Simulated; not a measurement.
# Br20Cd10, PBE: a self-consistent calculation at fixed positions

Program: an electronic-structure code (development build), plane waves with its own PAW datasets. The cell is a slab in vacuum. It was generated, and needn't be a real material.

## Input

Lengths are in Å, energies in eV and positions fractional. Keys for the starting density, mixing and convergence are left out.

```yaml
crystal:
  lattice:
    - [12.916043, 0.0, 0.0]
    - [0.048284, -4.031411, 0.0]
    - [0.0, 0.0, 33.33020499]
  atoms:
    - { symbol: Br, position: [0.032199, 0.3285, 0.25786673] }
    - { symbol: Br, position: [0.002413, 0.902888, 0.35051353] }
    - { symbol: Br, position: [0.022927, 0.423273, 0.47024921] }
    - { symbol: Br, position: [0.057456, 0.899274, 0.56473632] }
    - { symbol: Br, position: [0.018182, 0.362277, 0.66810186] }
    - { symbol: Br, position: [0.500925, 0.945638, 0.28753023] }
    - { symbol: Br, position: [0.506208, 0.418769, 0.39597663] }
    - { symbol: Br, position: [0.500375, 0.787124, 0.49252991] }
    - { symbol: Br, position: [0.543528, 0.457107, 0.59652539] }
    - { symbol: Br, position: [0.534591, 0.801666, 0.69563529] }
    - { symbol: Cd, position: [0.354984, 0.439442, 0.25502393] }
    - { symbol: Cd, position: [0.378929, 0.880913, 0.35205327] }
    - { symbol: Cd, position: [0.403354, 0.368016, 0.46464192] }
    - { symbol: Cd, position: [0.384213, 0.833699, 0.56273223] }
    - { symbol: Cd, position: [0.407417, 0.41841, 0.6724169] }
    - { symbol: Cd, position: [0.861188, 0.823921, 0.29044051] }
    - { symbol: Cd, position: [0.868198, 0.406818, 0.39168859] }
    - { symbol: Cd, position: [0.900084, 0.871235, 0.50112218] }
    - { symbol: Cd, position: [0.89877, 0.423786, 0.59408845] }
    - { symbol: Cd, position: [0.9168, 0.782479, 0.71068437] }
    - { symbol: Br, position: [0.251953, 0.361684, 0.31471899] }
    - { symbol: Br, position: [0.245842, 0.939865, 0.42038019] }
    - { symbol: Br, position: [0.259439, 0.386264, 0.53452748] }
    - { symbol: Br, position: [0.286758, 0.836484, 0.62359446] }
    - { symbol: Br, position: [0.306539, 0.323699, 0.74497607] }
    - { symbol: Br, position: [0.732801, 0.431397, 0.32461523] }
    - { symbol: Br, position: [0.760977, 0.885916, 0.4286701] }
    - { symbol: Br, position: [0.751878, 0.37456, 0.53228222] }
    - { symbol: Br, position: [0.785664, 0.870482, 0.63149741] }
    - { symbol: Br, position: [0.763948, 0.380744, 0.73766886] }
kpoints:
  mp_grid: { grid: [2, 5, 1], shift: [0.0, 0.0, 0.0] }
magnetization:
  spin_polarized: false
scf:
  occupations: { method: fermi_dirac, width: 0.1418 }
  lower_state_search: "off"
hamiltonian:
  pseudopotentials: { kind: paw }
  xc: pbe
efield:
  axis: 3
  dipole_correction: true
basis:
  ecutwfc: 420
```

## Result

- Free energy: -138225.7024 eV per cell, -4607.5234 eV per atom (its zero depends on the PAW datasets)
- Energy extrapolated to zero smearing: -138225.4647 eV per cell
- Valence electrons: 340
- k-points at the start of the run: 6
- Spin: not polarised

Electrons near each atom are the smooth valence density's integral over a sphere (radii in Å: Br 1.40, Cd 1.40). The spheres may overlap, only waves up to 11 Å⁻¹ are summed, and the values aren't ionic charges.

| Atom | Electrons |
|---|---|
| Br 1 | 5.95 |
| Br 2 | 6.01 |
| Br 3 | 6.04 |
| Br 4 | 5.99 |
| Br 5 | 6.06 |
| Br 6 | 6.04 |
| Br 7 | 6.06 |
| Br 8 | 6.23 |
| Br 9 | 6.00 |
| Br 10 | 6.07 |
| Cd 11 | 18.63 |
| Cd 12 | 18.52 |
| Cd 13 | 18.73 |
| Cd 14 | 18.74 |
| Cd 15 | 18.62 |
| Cd 16 | 18.49 |
| Cd 17 | 18.49 |
| Cd 18 | 18.51 |
| Cd 19 | 18.52 |
| Cd 20 | 18.49 |
| Br 21 | 6.12 |
| Br 22 | 5.99 |
| Br 23 | 6.08 |
| Br 24 | 6.16 |
| Br 25 | 5.88 |
| Br 26 | 6.05 |
| Br 27 | 6.05 |
| Br 28 | 6.00 |
| Br 29 | 6.04 |
| Br 30 | 5.95 |

Long-wave Fourier components of the smooth valence density, as its integral over the cell times exp(-iG·r), in electrons:

| h k l | d, Å | Re | Im |
|---|---|---|---|
| 0 0 1 | 33.330 | -207 | -14.2 |
| 0 0 2 | 16.665 | -12.0 | -1.34 |
| 1 0 0 | 12.915 | -1.40 | -3.30 |
| 1 0 1 | 12.043 | -9.29 | 4.90 |
| 1 0 -1 | 12.043 | 10.6 | -7.22 |
| 0 0 3 | 11.110 | 61.6 | 20.0 |
| 1 0 2 | 10.208 | -4.08 | 0.60 |
| 1 0 -2 | 10.208 | 4.23 | 4.12 |
| 1 0 3 | 8.422 | 14.9 | 4.11 |
| 1 0 -3 | 8.422 | -16.8 | 7.84 |
| 0 0 4 | 8.333 | 21.1 | -12.0 |
| 1 0 4 | 7.002 | 2.35 | -12.3 |
| 1 0 -4 | 7.002 | 4.96 | 0.57 |
| 0 0 5 | 6.666 | -44.5 | -0.10 |

This state isn't known to be the ground state.
